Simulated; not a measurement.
# La2Ru4, a composed functional: a self-consistent calculation at fixed positions

Program: an electronic-structure code (development build), plane waves with its own PAW datasets. The cell is a slab in vacuum. It was generated, and needn't be a real material.

## Input

Lengths are in Å, energies in eV and positions fractional. Keys for the starting density, mixing and convergence are left out.

```yaml
crystal:
  lattice:
    - [5.459498, 0.0, 0.0]
    - [2.821616, -4.98832, 0.0]
    - [0.0, 0.0, 19.53388612]
  atoms:
    - { symbol: La, position: [0.070873, 0.0876, 0.43514127] }
    - { symbol: La, position: [0.40627, 0.396629, 0.48210696] }
    - { symbol: Ru, position: [0.928525, 0.849088, 0.56310726] }
    - { symbol: Ru, position: [0.925041, 0.384849, 0.56485873] }
    - { symbol: Ru, position: [0.759834, 0.726247, 0.45124367] }
    - { symbol: Ru, position: [0.43683, 0.878185, 0.56336723] }
kpoints:
  mp_grid: { grid: [4, 4, 1], shift: [0.0, 0.5, 0.0] }
magnetization:
  spin_polarized: false
scf:
  occupations: { method: gaussian, width: 0.08 }
  lower_state_search: "off"
hamiltonian:
  pseudopotentials: { kind: paw }
  xc: { exchange: r2scan, correlation: pbe }
efield:
  axis: 3
  dipole_correction: true
  amplitude: 0.156
basis:
  ecutwfc: 500
```

## Result

- Free energy: -36080.7619 eV per cell, -6013.4603 eV per atom (its zero depends on the PAW datasets)
- Energy extrapolated to zero smearing: -36080.7427 eV per cell
- Valence electrons: 86
- k-points at the start of the run: 8
- Spin: not polarised

Electrons near each atom are the smooth valence density's integral over a sphere (radii in Å: La 1.40, Ru 1.40). The spheres may overlap, only waves up to 11 Å⁻¹ are summed, and the values aren't ionic charges.

| Atom | Electrons |
|---|---|
| La 1 | 8.34 |
| La 2 | 8.29 |
| Ru 3 | 14.98 |
| Ru 4 | 14.94 |
| Ru 5 | 15.03 |
| Ru 6 | 14.94 |

Long-wave Fourier components of the smooth valence density, as its integral over the cell times exp(-iG·r), in electrons:

| h k l | d, Å | Re | Im |
|---|---|---|---|
| 0 0 1 | 19.534 | -79.1 | 8.31 |
| 0 0 2 | 9.767 | 60.6 | -14.7 |
| 0 0 3 | 6.511 | -35.4 | 17.6 |
| 0 1 0 | 4.988 | 5.69 | 16.0 |
| 0 0 4 | 4.883 | 9.77 | -16.5 |
| 0 1 1 | 4.833 | -6.88 | -13.3 |
| 0 1 -1 | 4.833 | -2.64 | -16.3 |
| 1 1 0 | 4.826 | -14.7 | -11.5 |
| 1 0 0 | 4.752 | 12.5 | 12.6 |
| 1 1 1 | 4.685 | 16.1 | 9.28 |
| 1 1 -1 | 4.685 | 11.1 | 10.8 |
| 1 0 1 | 4.617 | -11.2 | -9.35 |
| 1 0 -1 | 4.617 | -10.8 | -13.9 |
| 0 1 2 | 4.442 | 5.83 | 8.55 |

This state isn't known to be the ground state.
